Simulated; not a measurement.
# Se2Sn2, PBE: a self-consistent calculation at fixed positions

Program: an electronic-structure code (development build), plane waves with its own PAW datasets. The cell is a known structure type with other elements put in, then strained and with its atoms displaced. It was generated, and needn't be a real material.

## Input

Lengths are in Å, energies in eV and positions fractional. Keys for the starting density, mixing and convergence are left out.

```yaml
crystal:
  lattice:
    - [4.576739, 0.072172, -0.004367]
    - [-2.225866, 3.869428, 0.03039]
    - [-0.005301, 0.039535, 5.377353]
  atoms:
    - { symbol: Se, position: [0.006319, 0.033848, 0.037692] }
    - { symbol: Se, position: [0.929521, 0.977694, 0.501711] }
    - { symbol: Sn, position: [0.322336, 0.691353, 0.267688] }
    - { symbol: Sn, position: [0.658395, 0.319138, 0.777558] }
kpoints:
  mp_grid: { grid: [5, 5, 4], shift: [0.5, 0.0, 0.0] }
magnetization:
  spin_polarized: false
scf:
  occupations: { method: fermi_dirac }
  lower_state_search: "off"
hamiltonian:
  pseudopotentials: { kind: paw }
  xc: pbe
basis:
  ecutwfc: 420
```

## Result

- Free energy: -22985.4555 eV per cell, -5746.3639 eV per atom (its zero depends on the PAW datasets)
- Energy extrapolated to zero smearing: -22985.4105 eV per cell
- Valence electrons: 60
- k-points at the start of the run: 51
- Spin: not polarised

Electrons near each atom are the smooth valence density's integral over a sphere (radii in Å: Se 1.40, Sn 1.40). The spheres may overlap, only waves up to 11 Å⁻¹ are summed, and the values aren't ionic charges.

| Atom | Electrons |
|---|---|
| Se 1 | 15.07 |
| Se 2 | 15.07 |
| Sn 3 | 12.18 |
| Sn 4 | 12.14 |

Long-wave Fourier components of the smooth valence density, as its integral over the cell times exp(-iG·r), in electrons:

| h k l | d, Å | Re | Im |
|---|---|---|---|
| 0 0 1 | 5.377 | 0.32 | -3.20 |
| 1 0 0 | 4.003 | 14.2 | 4.30 |
| 0 1 0 | 3.904 | 16.9 | -0.63 |
| 1 -1 0 | 3.894 | 12.3 | 4.74 |
| 1 0 1 | 3.219 | -14.6 | -6.62 |
| 1 0 -1 | 3.203 | 15.3 | 0.21 |
| 0 1 1 | 3.181 | 14.2 | -9.04 |
| 1 -1 -1 | 3.167 | -13.8 | -2.23 |
| 1 -1 1 | 3.140 | 13.5 | -4.55 |
| 0 1 -1 | 3.137 | -15.5 | -3.13 |
| 0 0 2 | 2.688 | 5.07 | -0.72 |
| 1 1 0 | 2.294 | 28.2 | 2.99 |
| 2 -1 0 | 2.288 | 27.3 | 9.03 |
| 1 0 2 | 2.237 | 20.6 | -1.87 |

This state isn't known to be the ground state.
